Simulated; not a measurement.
# ZnCa2N2, r2SCAN: a self-consistent calculation at fixed positions

Program: an electronic-structure code (development build), plane waves with its own PAW datasets. The cell is strained, with displaced atoms. It was generated, and needn't be a real material.

## Input

Lengths are in Å, energies in eV and positions fractional. Keys for the starting density, mixing and convergence are left out.

```yaml
crystal:
  lattice:
    - [-0.049873, 3.579722, 0.104362]
    - [3.546768, -0.049873, 0.015499]
    - [1.721073, 1.580602, -6.317879]
  atoms:
    - { symbol: Zn, position: [0.996322, 0.996304, 0.010421] }
    - { symbol: Ca, position: [0.336499, 0.329097, 0.328083] }
    - { symbol: Ca, position: [0.6497, 0.658806, 0.671087] }
    - { symbol: "N", position: [0.148867, 0.144997, 0.710098] }
    - { symbol: "N", position: [0.862391, 0.854404, 0.289114] }
kpoints:
  mp_grid: { grid: [5, 5, 3], shift: [0.5, 0.0, 0.5] }
magnetization:
  spin_polarized: false
scf:
  occupations: { method: fermi_dirac }
  lower_state_search: "off"
hamiltonian:
  pseudopotentials: { kind: paw }
  xc: r2scan
basis:
  ecutwfc: 500
```

## Result

- Free energy: -7742.8205 eV per cell, -1548.5641 eV per atom (its zero depends on the PAW datasets)
- Energy extrapolated to zero smearing: -7742.8201 eV per cell
- Valence electrons: 42
- k-points at the start of the run: 38
- Spin: not polarised

Electrons near each atom are the smooth valence density's integral over a sphere (radii in Å: Zn 1.40, Ca 1.40, N 1.02). The spheres may overlap, only waves up to 11 Å⁻¹ are summed, and the values aren't ionic charges.

| Atom | Electrons |
|---|---|
| Zn 1 | 11.96 |
| Ca 2 | 8.59 |
| Ca 3 | 8.58 |
| N 4 | 4.79 |
| N 5 | 4.89 |

Long-wave Fourier components of the smooth valence density, as the integral over the cell of the density times exp(-iG·r), in electrons:

| h k l | d, Å | Re | Im |
|---|---|---|---|
| 0 0 1 | 6.370 | 0.41 | -0.71 |
| 1 0 0 | 3.495 | 7.05 | -0.27 |
| 0 1 0 | 3.425 | 7.46 | -0.02 |
| 0 1 1 | 3.407 | 7.40 | -0.62 |
| 1 0 1 | 3.390 | 7.86 | -0.81 |
| 0 0 2 | 3.185 | -4.77 | -1.21 |
| 1 0 -1 | 2.816 | 12.6 | 1.39 |
| 0 1 -1 | 2.735 | 12.4 | 1.08 |
| 0 1 2 | 2.708 | 12.4 | -0.45 |
| 1 0 2 | 2.659 | 12.2 | -0.18 |
| 1 -1 0 | 2.554 | 23.2 | -0.17 |
| 1 1 1 | 2.482 | 22.5 | 0.45 |
| 1 -1 -1 | 2.399 | 2.05 | 0.54 |
| 1 1 0 | 2.351 | 2.00 | 0.09 |

This state isn't known to be the ground state.
